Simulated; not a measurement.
# Sb6Os2, r2SCAN: a self-consistent calculation at fixed positions

Program: an electronic-structure code (development build), plane waves with its own PAW datasets. The cell is a known structure type with other elements put in, at an estimated volume. It was generated, and needn't be a real material.

## Input

Lengths are in Å, energies in eV and positions fractional. Keys for the starting density, mixing and convergence are left out.

```yaml
crystal:
  lattice:
    - [3.04287, 5.26749, 0.0]
    - [3.04287, -5.26749, 0.0]
    - [2.028311, 0.0, -5.824504]
  atoms:
    - { symbol: Sb, position: [0.226, 0.226, 0.781] }
    - { symbol: Sb, position: [0.774, 0.774, 0.219] }
    - { symbol: Sb, position: [0.425, 0.075, 0.219] }
    - { symbol: Sb, position: [0.925, 0.575, 0.781] }
    - { symbol: Sb, position: [0.575, 0.925, 0.781] }
    - { symbol: Sb, position: [0.075, 0.425, 0.219] }
    - { symbol: Os, position: [0.167, 0.833, 0.0] }
    - { symbol: Os, position: [0.833, 0.167, 0.0] }
kpoints:
  mp_grid: { grid: [4, 4, 3], shift: [0.0, 0.0, 0.0] }
magnetization:
  spin_polarized: false
scf:
  occupations: { method: tetrahedron }
  lower_state_search: "off"
hamiltonian:
  pseudopotentials: { kind: paw }
  xc: r2scan
basis:
  ecutwfc: 500
```

## Result

- Free energy: -61778.4795 eV per cell, -7722.3099 eV per atom (its zero depends on the PAW datasets)
- Valence electrons: 122
- k-points at the start of the run: 17
- Spin: not polarised

Electrons near each atom are the smooth valence density's integral over a sphere (radii in Å: Sb 1.40, Os 1.40). The spheres may overlap, only waves up to 11 Å⁻¹ are summed, and the values aren't ionic charges.

| Atom | Electrons |
|---|---|
| Sb 1 | 13.48 |
| Sb 2 | 13.48 |
| Sb 3 | 13.52 |
| Sb 4 | 13.52 |
| Sb 5 | 13.52 |
| Sb 6 | 13.52 |
| Os 7 | 16.23 |
| Os 8 | 16.23 |

Long-wave Fourier components of the smooth valence density, as its integral over the cell times exp(-iG·r), in electrons:

| h k l | d, Å | Re | Im |
|---|---|---|---|
| 0 0 1 | 5.824 | 42.0 | 0.00 |
| 1 -1 0 | 5.268 | -17.6 | 0.00 |
| 0 1 0 | 5.045 | 16.6 | 0.00 |
| 1 0 0 | 5.045 | 16.6 | 0.00 |
| 0 1 1 | 4.512 | 14.9 | 0.00 |
| 1 0 1 | 4.512 | 14.9 | 0.00 |
| 1 -1 1 | 3.907 | -12.3 | 0.00 |
| 1 -1 -1 | 3.907 | -12.3 | 0.00 |
| 0 1 -1 | 3.363 | 9.42 | 0.00 |
| 1 0 -1 | 3.363 | 9.42 | 0.00 |
| 1 1 1 | 2.998 | 13.7 | 0.00 |
| 1 -2 0 | 2.997 | -16.0 | 0.00 |
| 2 -1 0 | 2.997 | -16.0 | 0.00 |
| 0 1 2 | 2.912 | 7.19 | 0.00 |

This state isn't known to be the ground state.
